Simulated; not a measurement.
# LuN, r2SCAN: a self-consistent calculation at fixed positions

Program: an electronic-structure code (development build), plane waves with its own PAW datasets. The cell is a known structure type with other elements put in, at an estimated volume. It was generated, and needn't be a real material.

## Input

Lengths are in Å, energies in eV and positions fractional. Keys for the starting density, mixing and convergence are left out.

```yaml
crystal:
  lattice:
    - [0.0, 2.37953, 2.37953]
    - [2.37953, 0.0, 2.37953]
    - [2.37953, 2.37953, 0.0]
  atoms:
    - { symbol: Lu, position: [0.0, 0.0, 0.0] }
    - { symbol: "N", position: [0.5, 0.5, 0.5] }
kpoints:
  mp_grid: { grid: [7, 7, 7], shift: [0.0, 0.0, 0.0] }
magnetization:
  spin_polarized: false
scf:
  occupations: { method: fermi_dirac }
  lower_state_search: "off"
hamiltonian:
  pseudopotentials: { kind: paw }
  xc: r2scan
basis:
  ecutwfc: 500
```

## Result

- Free energy: -15132.6642 eV per cell, -7566.3321 eV per atom (its zero depends on the PAW datasets)
- Energy extrapolated to zero smearing: -15132.6631 eV per cell
- Valence electrons: 30
- k-points at the start of the run: 20
- Spin: not polarised

Electrons near each atom are the smooth valence density's integral over a sphere (radii in Å: Lu 1.40, N 1.02). The spheres may overlap, only waves up to 11 Å⁻¹ are summed, and the values aren't ionic charges.

| Atom | Electrons |
|---|---|
| Lu 1 | 23.10 |
| N 2 | 4.92 |

Long-wave Fourier components of the smooth valence density, as its integral over the cell times exp(-iG·r), in electrons:

| h k l | d, Å | Re | Im |
|---|---|---|---|
| 0 0 1 | 2.748 | 13.1 | 0.00 |
| 0 1 0 | 2.748 | 13.1 | 0.00 |
| 1 0 0 | 2.748 | 13.1 | 0.00 |
| 1 1 1 | 2.748 | 13.1 | 0.00 |
| 0 1 1 | 2.380 | 17.5 | 0.00 |
| 1 0 1 | 2.380 | 17.5 | 0.00 |
| 1 1 0 | 2.380 | 17.5 | 0.00 |
| 1 2 1 | 1.683 | 11.6 | 0.00 |
| 2 1 1 | 1.683 | 11.6 | 0.00 |
| 0 1 -1 | 1.683 | 11.6 | 0.00 |
| 1 0 -1 | 1.683 | 11.6 | 0.00 |
| 1 1 2 | 1.683 | 11.6 | 0.00 |
| 1 -1 0 | 1.683 | 11.6 | 0.00 |
| 1 2 2 | 1.435 | 7.10 | 0.00 |

This state isn't known to be the ground state.
